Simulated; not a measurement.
# Ni4Si4Yb2, r2SCAN +U: a self-consistent calculation at fixed positions

Program: an electronic-structure code (development build), plane waves with its own PAW datasets. The cell is strained, with displaced atoms. It was generated, and needn't be a real material.

## Input

Lengths are in Å, energies in eV and positions fractional. Keys for the starting density, mixing and convergence are left out.

```yaml
crystal:
  lattice:
    - [-1.836074, 5.781852, 4.684465]
    - [3.756287, -0.01272, 0.050138]
    - [1.810634, 1.916635, -4.681798]
  atoms:
    - { symbol: Ni, position: [0.419353, 0.230987, 0.887165], spin: 2.0 }
    - { symbol: Ni, position: [0.868746, 0.214906, 0.377233], spin: 2.0 }
    - { symbol: Ni, position: [0.088695, 0.778934, 0.560265], spin: 2.0 }
    - { symbol: Ni, position: [0.611514, 0.705816, 0.109812], spin: 2.0 }
    - { symbol: Si, position: [0.175164, 0.293613, 0.509546] }
    - { symbol: Si, position: [0.685804, 0.364742, 0.848943] }
    - { symbol: Si, position: [0.339142, 0.597278, 0.091615] }
    - { symbol: Si, position: [0.798295, 0.614847, 0.525369] }
    - { symbol: Yb, position: [0.003553, 0.023951, 0.000935], spin: 1.0 }
    - { symbol: Yb, position: [0.478591, 0.039188, 0.513744], spin: 1.0 }
kpoints:
  mp_grid: { grid: [3, 5, 4], shift: [0.0, 0.0, 0.5] }
magnetization:
  spin_polarized: true
scf:
  occupations: { method: fermi_dirac }
hamiltonian:
  pseudopotentials: { kind: paw }
  xc: r2scan
  hubbard:
    projectors: atomic
    sites:
      - { species: Ni, l: d, u_eff: 2.44 }
      - { species: Yb, l: f, u_eff: 2.7 }
basis:
  ecutwfc: 500
```

## Result

- Free energy: -53547.3691 eV per cell, -5354.7369 eV per atom (its zero depends on the PAW datasets)
- Energy extrapolated to zero smearing: -53547.2705 eV per cell
- Valence electrons: 136
- k-points at the start of the run: 30
- Spin: collinear, with every site's spin moment under 0.01 μB

Electrons near each atom are the smooth valence density's integral over a sphere (radii in Å: Ni 1.38, Si 1.40, Yb 1.40). The spheres may overlap, only waves up to 11 Å⁻¹ are summed, and the values aren't ionic charges.

| Atom | Electrons |
|---|---|
| Ni 1 | 18.55 |
| Ni 2 | 18.39 |
| Ni 3 | 18.70 |
| Ni 4 | 18.44 |
| Si 5 | 4.71 |
| Si 6 | 4.33 |
| Si 7 | 3.93 |
| Si 8 | 4.60 |
| Yb 9 | 22.20 |
| Yb 10 | 22.48 |

Long-wave Fourier components of the smooth valence density, as its integral over the cell times exp(-iG·r), in electrons:

| h k l | d, Å | Re | Im |
|---|---|---|---|
| 1 0 0 | 7.128 | -2.30 | 3.22 |
| 0 0 1 | 4.862 | -3.31 | -2.13 |
| 1 0 -1 | 4.706 | -23.8 | 8.81 |
| 2 0 0 | 3.564 | 47.0 | 3.32 |
| 1 0 1 | 3.562 | 15.4 | -2.14 |
| 0 1 0 | 3.520 | 34.8 | -8.29 |
| 1 -1 -1 | 3.457 | 26.2 | 12.1 |
| 2 0 -1 | 3.383 | 5.31 | -11.7 |
| 1 -1 0 | 3.344 | 6.06 | -11.5 |
| 0 1 1 | 3.300 | -1.38 | 2.27 |
| 1 1 0 | 2.996 | 7.41 | 0.11 |
| 2 -1 -1 | 2.950 | 3.98 | -1.60 |
| 2 -1 0 | 2.697 | -14.6 | 12.2 |
| 1 1 1 | 2.679 | -15.5 | -16.5 |

This state isn't known to be the ground state.
